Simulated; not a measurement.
# Cr2As2, PBE +U: a self-consistent calculation at fixed positions

Program: an electronic-structure code (development build), plane waves with its own PAW datasets. The cell is a known structure type with other elements put in, at an estimated volume. It was generated, and needn't be a real material.

## Input

Lengths are in Å, energies in eV and positions fractional. Keys for the starting density, mixing and convergence are left out.

```yaml
crystal:
  lattice:
    - [2.62061899, 2.62061899, 0.0]
    - [-2.62061899, 2.62061899, 0.0]
    - [0.0, 0.0, 5.24123798]
  atoms:
    - { symbol: Cr, position: [0.0, 0.0, 0.0], spin: 3.0 }
    - { symbol: Cr, position: [0.5, 0.5, 0.5], spin: 3.0 }
    - { symbol: As, position: [0.0, 0.0, 0.5] }
    - { symbol: As, position: [0.5, 0.5, 0.0] }
kpoints:
  mp_grid: { grid: [5, 5, 4], shift: [0.0, 0.0, 0.0] }
magnetization:
  spin_polarized: true
scf:
  occupations: { method: fermi_dirac, width: 0.0604 }
hamiltonian:
  pseudopotentials: { kind: paw }
  xc: pbe
  hubbard:
    projectors: all-electron-ortho-atomic
    sites: [{ species: Cr, l: d, u_eff: 5.94 }]
basis:
  ecutwfc: 420
```

## Result

- Free energy: -16461.8958 eV per cell, -4115.4739 eV per atom (its zero depends on the PAW datasets)
- Energy extrapolated to zero smearing: -16461.8859 eV per cell
- Valence electrons: 58
- k-points at the start of the run: 18
- Spin: collinear
- Total spin moment of the cell: about 7.0 μB

Electrons near each atom are the smooth valence density's integral over a sphere (radii in Å: Cr 1.40, As 1.40). The spheres may overlap, only waves up to 11 Å⁻¹ are summed, and the values aren't ionic charges. The spin moments are the program's own, from other spheres that don't overlap.

| Atom | Electrons | Spin moment, μB |
|---|---|---|
| Cr 1 | 13.20 | 3.72 |
| Cr 2 | 13.20 | 3.72 |
| As 3 | 14.21 | -0.41 |
| As 4 | 14.21 | -0.41 |

Long-wave Fourier components of the smooth valence density, as the integral over the cell of the density times exp(-iG·r), in electrons:

| h k l | d, Å | Re | Im |
|---|---|---|---|
| 0 1 1 | 3.026 | -1.31 | 0.00 |
| 0 1 -1 | 3.026 | -1.31 | 0.00 |
| 1 0 1 | 3.026 | -1.31 | 0.00 |
| 1 0 -1 | 3.026 | -1.31 | 0.00 |
| 0 0 2 | 2.621 | 35.3 | 0.00 |
| 1 1 0 | 2.621 | 35.3 | 0.00 |
| 1 -1 0 | 2.621 | 35.3 | 0.00 |
| 0 2 0 | 1.853 | 25.5 | 0.00 |
| 1 1 2 | 1.853 | 25.5 | 0.00 |
| 1 1 -2 | 1.853 | 25.5 | 0.00 |
| 1 -1 2 | 1.853 | 25.5 | 0.00 |
| 1 -1 -2 | 1.853 | 25.5 | 0.00 |
| 2 0 0 | 1.853 | 25.5 | 0.00 |
| 0 1 3 | 1.580 | -0.95 | 0.00 |

This state isn't known to be the ground state.
